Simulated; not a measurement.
# RbF3Co, HSE06: a self-consistent calculation at fixed positions

Program: an electronic-structure code (development build), plane waves with its own PAW datasets. The cell is a known structure type with other elements put in, at an estimated volume. It was generated, and needn't be a real material.

## Input

Lengths are in Å, energies in eV and positions fractional. Keys for the starting density, mixing and convergence are left out.

```yaml
crystal:
  lattice:
    - [4.166134, 0.0, 0.0]
    - [0.0, 4.166134, 0.0]
    - [0.0, 0.0, 4.166134]
  atoms:
    - { symbol: Rb, position: [0.0, 0.0, 0.0] }
    - { symbol: F, position: [0.0, 0.5, 0.5] }
    - { symbol: F, position: [0.5, 0.0, 0.5] }
    - { symbol: F, position: [0.5, 0.5, 0.0] }
    - { symbol: Co, position: [0.5, 0.5, 0.5], spin: 3.0 }
kpoints:
  mp_grid: { grid: [4, 4, 4], shift: [0, 0, 0] }
magnetization:
  spin_polarized: true
scf:
  occupations: { method: fermi_dirac }
hamiltonian:
  pseudopotentials: { kind: paw }
  xc: hse06
basis:
  ecutwfc: 420
```

## Result

- Free energy: -10823.1853 eV per cell, -2164.6371 eV per atom (its zero depends on the PAW datasets)
- Energy extrapolated to zero smearing: -10823.1853 eV per cell
- Valence electrons: 47
- k-points at the start of the run: 10
- Spin: collinear
- Total spin moment of the cell: about 3.0 μB

Electrons near each atom are the smooth valence density's integral over a sphere (radii in Å: Rb 1.40, F 0.96, Co 1.39). The spheres may overlap, only waves up to 11 Å⁻¹ are summed, and the values aren't ionic charges. The spin moments are the program's own, from other spheres that don't overlap.

| Atom | Electrons | Spin moment, μB |
|---|---|---|
| Rb 1 | 7.43 | 0.00 |
| F 2 | 6.76 | 0.05 |
| F 3 | 6.76 | 0.05 |
| F 4 | 6.76 | 0.05 |
| Co 5 | 16.18 | 2.69 |

Long-wave Fourier components of the smooth valence density, as its integral over the cell times exp(-iG·r), in electrons:

| h k l | d, Å | Re | Im |
|---|---|---|---|
| 0 0 1 | 4.166 | -14.5 | 0.00 |
| 0 1 0 | 4.166 | -14.5 | 0.00 |
| 1 0 0 | 4.166 | -14.5 | 0.00 |
| 0 1 1 | 2.946 | 10.9 | 0.00 |
| 0 1 -1 | 2.946 | 10.8 | 0.00 |
| 1 0 1 | 2.946 | 10.8 | 0.00 |
| 1 0 -1 | 2.946 | 10.9 | 0.00 |
| 1 1 0 | 2.946 | 10.8 | 0.00 |
| 1 -1 0 | 2.946 | 10.9 | 0.00 |
| 1 1 1 | 2.405 | 6.28 | 0.00 |
| 1 1 -1 | 2.405 | 6.28 | 0.00 |
| 1 -1 1 | 2.405 | 6.28 | 0.00 |
| 1 -1 -1 | 2.405 | 6.25 | 0.00 |
| 0 0 2 | 2.083 | 24.6 | 0.00 |

This state isn't known to be the ground state. A hybrid can settle in a wrong state on a partly filled d or f shell, so these values are doubtful.
